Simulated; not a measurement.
# Cs2Au2Cl6, PBE: a self-consistent calculation at fixed positions

Program: an electronic-structure code (development build), plane waves with its own PAW datasets. The cell is strained, with displaced atoms. It was generated, and needn't be a real material.

## Input

Lengths are in Å, energies in eV and positions fractional. Keys for the starting density, mixing and convergence are left out.

```yaml
crystal:
  lattice:
    - [-0.193579, 5.291523, 5.244357]
    - [5.038352, -0.187787, 5.238565]
    - [5.082769, 5.330147, -0.232203]
  atoms:
    - { symbol: Cs, position: [0.247684, 0.266962, 0.240786] }
    - { symbol: Cs, position: [0.729238, 0.776068, 0.744419] }
    - { symbol: Au, position: [0.523646, 0.500622, 0.478645] }
    - { symbol: Au, position: [0.995693, 0.94538, 0.023471] }
    - { symbol: Cl, position: [0.757297, 0.233721, 0.256059] }
    - { symbol: Cl, position: [0.242334, 0.758076, 0.251813] }
    - { symbol: Cl, position: [0.219036, 0.731074, 0.778573] }
    - { symbol: Cl, position: [0.773336, 0.226101, 0.759473] }
    - { symbol: Cl, position: [0.229534, 0.227768, 0.771887] }
    - { symbol: Cl, position: [0.760055, 0.750555, 0.243244] }
kpoints:
  mp_grid: { grid: [3, 3, 3], shift: [0.0, 0.0, 0.0] }
magnetization:
  spin_polarized: false
scf:
  occupations: { method: gaussian, width: 0.0903 }
  lower_state_search: "off"
hamiltonian:
  pseudopotentials: { kind: paw }
  xc: pbe
basis:
  ecutwfc: 420
```

## Result

- Free energy: -44126.2339 eV per cell, -4412.6234 eV per atom (its zero depends on the PAW datasets)
- Energy extrapolated to zero smearing: -44126.2198 eV per cell
- Valence electrons: 98
- k-points at the start of the run: 14
- Spin: not polarised

Electrons near each atom are the smooth valence density's integral over a sphere (radii in Å: Cs 1.40, Au 1.40, Cl 1.28). The spheres may overlap, only waves up to 11 Å⁻¹ are summed, and the values aren't ionic charges.

| Atom | Electrons |
|---|---|
| Cs 1 | 6.68 |
| Cs 2 | 6.68 |
| Au 3 | 17.54 |
| Au 4 | 17.74 |
| Cl 5 | 6.16 |
| Cl 6 | 6.16 |
| Cl 7 | 6.21 |
| Cl 8 | 6.14 |
| Cl 9 | 6.12 |
| Cl 10 | 6.27 |

Long-wave Fourier components of the smooth valence density, as the integral over the cell of the density times exp(-iG·r), in electrons:

| h k l | d, Å | Re | Im |
|---|---|---|---|
| 0 0 1 | 6.240 | 2.30 | -4.73 |
| 1 0 0 | 6.189 | 3.13 | 2.90 |
| 0 1 0 | 6.168 | 1.33 | 5.58 |
| 1 1 1 | 5.888 | 0.26 | 3.83 |
| 1 0 1 | 5.399 | 31.2 | -3.21 |
| 1 1 0 | 5.350 | 29.8 | 5.05 |
| 0 1 1 | 5.152 | 30.5 | 6.55 |
| 0 1 -1 | 3.885 | 25.5 | 3.14 |
| 1 0 -1 | 3.800 | 26.8 | -3.75 |
| 1 -1 0 | 3.784 | 26.2 | -3.57 |
| 2 1 1 | 3.721 | 25.9 | 2.88 |
| 1 1 2 | 3.673 | 26.3 | 3.81 |
| 1 2 1 | 3.628 | 24.3 | 3.09 |
| 1 -1 1 | 3.291 | -2.81 | -5.46 |

This state isn't known to be the ground state.
